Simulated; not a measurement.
# Se8La4Cu4, a composed functional: a self-consistent calculation at fixed positions

Program: an electronic-structure code (development build), plane waves with its own PAW datasets. The cell is strained, with displaced atoms. It was generated, and needn't be a real material.

## Input

Lengths are in Å, energies in eV and positions fractional. Keys for the starting density, mixing and convergence are left out.

```yaml
crystal:
  lattice:
    - [6.532381, 0.009317, -0.021373]
    - [0.010366, 7.939991, 0.10834]
    - [-0.9327, 0.100764, 7.284697]
  atoms:
    - { symbol: Se, position: [0.573914, 0.274148, 0.983117] }
    - { symbol: Se, position: [0.407194, 0.774933, 0.475191] }
    - { symbol: Se, position: [0.430557, 0.735915, 0.003492] }
    - { symbol: Se, position: [0.594716, 0.226743, 0.504065] }
    - { symbol: La, position: [0.31678, 0.061849, 0.2132] }
    - { symbol: La, position: [0.692111, 0.548569, 0.308144] }
    - { symbol: La, position: [0.702886, 0.952299, 0.801231] }
    - { symbol: La, position: [0.293972, 0.439772, 0.706475] }
    - { symbol: Se, position: [0.080749, 0.388037, 0.288505] }
    - { symbol: Se, position: [0.898857, 0.884597, 0.228492] }
    - { symbol: Se, position: [0.93058, 0.609976, 0.734878] }
    - { symbol: Se, position: [0.106481, 0.123613, 0.763568] }
    - { symbol: Cu, position: [0.070169, 0.654873, 0.031371] }
    - { symbol: Cu, position: [0.922023, 0.144782, 0.444414] }
    - { symbol: Cu, position: [0.925075, 0.342592, 0.949244] }
    - { symbol: Cu, position: [0.070038, 0.841485, 0.545253] }
kpoints:
  mp_grid: { grid: [3, 3, 3], shift: [0.5, 0.0, 0.5] }
magnetization:
  spin_polarized: false
scf:
  occupations: { method: fermi_dirac, width: 0.0322 }
  lower_state_search: "off"
hamiltonian:
  pseudopotentials: { kind: paw }
  xc: { exchange: r2scan, correlation: pbe }
basis:
  ecutwfc: 500
```

## Result

- Free energy: -95423.9638 eV per cell, -5963.9977 eV per atom (its zero depends on the PAW datasets)
- Energy extrapolated to zero smearing: -95423.9638 eV per cell
- Valence electrons: 248
- k-points at the start of the run: 14
- Spin: not polarised

Electrons near each atom are the smooth valence density's integral over a sphere (radii in Å: Se 1.40, La 1.40, Cu 1.40). The spheres may overlap, only waves up to 11 Å⁻¹ are summed, and the values aren't ionic charges.

| Atom | Electrons |
|---|---|
| Se 1 | 15.24 |
| Se 2 | 15.22 |
| Se 3 | 15.18 |
| Se 4 | 15.27 |
| La 5 | 8.12 |
| La 6 | 8.12 |
| La 7 | 8.08 |
| La 8 | 8.21 |
| Se 9 | 15.19 |
| Se 10 | 15.17 |
| Se 11 | 15.31 |
| Se 12 | 15.19 |
| Cu 13 | 18.49 |
| Cu 14 | 18.58 |
| Cu 15 | 18.44 |
| Cu 16 | 18.51 |

Long-wave Fourier components of the smooth valence density, as the integral over the cell of the density times exp(-iG·r), in electrons:

| h k l | d, Å | Re | Im |
|---|---|---|---|
| 0 1 0 | 7.938 | 0.66 | -1.25 |
| 0 0 1 | 7.279 | -1.79 | 0.81 |
| 1 0 0 | 6.477 | 51.0 | 0.57 |
| 0 1 1 | 5.441 | -26.8 | -2.07 |
| 0 1 -1 | 5.293 | -35.0 | 4.70 |
| 1 0 -1 | 5.186 | -6.18 | -2.01 |
| 1 1 0 | 5.034 | 20.4 | 2.65 |
| 1 -1 0 | 5.003 | -26.8 | 0.39 |
| 1 0 1 | 4.553 | 0.24 | 4.39 |
| 1 -1 -1 | 4.371 | -29.9 | 1.13 |
| 1 1 -1 | 4.313 | -24.9 | 2.21 |
| 1 1 1 | 3.987 | -25.6 | -2.70 |
| 0 2 0 | 3.969 | -48.0 | 0.57 |
| 1 -1 1 | 3.913 | -10.6 | -2.93 |

This state isn't known to be the ground state.
